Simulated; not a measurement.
# Ag6Se4Rb2, PBE with spin-orbit coupling: a self-consistent calculation at fixed positions

Program: an electronic-structure code (development build), plane waves with its own PAW datasets. The cell is strained, with displaced atoms. It was generated, and needn't be a real material.

## Input

Lengths are in Å, energies in eV and positions fractional. Keys for the starting density, mixing and convergence are left out.

```yaml
crystal:
  lattice:
    - [-0.072011, 4.255312, -0.008477]
    - [8.349109, -2.26372, -0.045031]
    - [3.631847, -0.043091, -8.074513]
  atoms:
    - { symbol: Ag, position: [0.068512, 0.11503, 0.599349] }
    - { symbol: Ag, position: [0.961735, 0.903777, 0.396198] }
    - { symbol: Se, position: [0.499217, 0.040013, 0.784231] }
    - { symbol: Se, position: [0.475593, 0.939636, 0.240887] }
    - { symbol: Ag, position: [0.603141, 0.189682, 0.342334] }
    - { symbol: Ag, position: [0.413135, 0.815828, 0.631795] }
    - { symbol: Ag, position: [0.691532, 0.363976, 0.568049] }
    - { symbol: Ag, position: [0.285528, 0.620834, 0.429705] }
    - { symbol: Se, position: [0.233358, 0.410997, 0.301239] }
    - { symbol: Se, position: [0.82918, 0.609749, 0.688939] }
    - { symbol: Rb, position: [0.167793, 0.276982, 0.956463] }
    - { symbol: Rb, position: [0.874006, 0.74247, 0.055909] }
kpoints:
  mp_grid: { grid: [5, 3, 3], shift: [0.0, 0.0, 0.0] }
magnetization:
  noncollinear: true
  spin_orbit: true
scf:
  occupations: { method: fermi_dirac }
hamiltonian:
  pseudopotentials: { kind: paw_fr }
  xc: pbe
basis:
  ecutwfc: 420
```

## Result

- Free energy: -73974.2852 eV per cell, -6164.5238 eV per atom (its zero depends on the PAW datasets)
- Energy extrapolated to zero smearing: -73974.2766 eV per cell
- Valence electrons: 196
- k-points at the start of the run: 23
- Spin: spinor wavefunctions, with every site's spin moment under 0.01 μB

Electrons near each atom are the smooth valence density's integral over a sphere (radii in Å: Ag 1.40, Se 1.40, Rb 1.40). The spheres may overlap, only waves up to 11 Å⁻¹ are summed, and the values aren't ionic charges.

| Atom | Electrons |
|---|---|
| Ag 1 | 18.13 |
| Ag 2 | 18.23 |
| Se 3 | 15.11 |
| Se 4 | 15.25 |
| Ag 5 | 18.07 |
| Ag 6 | 18.11 |
| Ag 7 | 18.11 |
| Ag 8 | 18.19 |
| Se 9 | 15.06 |
| Se 10 | 15.06 |
| Rb 11 | 7.46 |
| Rb 12 | 7.46 |

Long-wave Fourier components of the smooth valence density, as its integral over the cell times exp(-iG·r), in electrons:

| h k l | d, Å | Re | Im |
|---|---|---|---|
| 0 0 1 | 8.053 | -74.2 | -3.59 |
| 0 1 0 | 7.558 | 19.5 | 0.46 |
| 0 1 1 | 7.204 | -2.39 | -0.16 |
| 0 1 -1 | 4.633 | 6.59 | -1.50 |
| 0 1 2 | 4.390 | -7.17 | 3.18 |
| 0 2 1 | 4.148 | 22.8 | -1.86 |
| 1 -1 0 | 4.129 | -20.1 | -2.60 |
| 1 0 0 | 4.061 | -16.5 | -6.42 |
| 0 0 2 | 4.026 | -14.0 | 1.28 |
| 1 -1 -1 | 3.849 | -11.0 | 0.58 |
| 1 0 1 | 3.807 | -13.7 | 4.43 |
| 0 2 0 | 3.779 | 2.80 | 2.53 |
| 0 2 2 | 3.602 | -24.1 | 11.3 |
| 1 -1 1 | 3.521 | 24.2 | -1.16 |

This state isn't known to be the ground state.
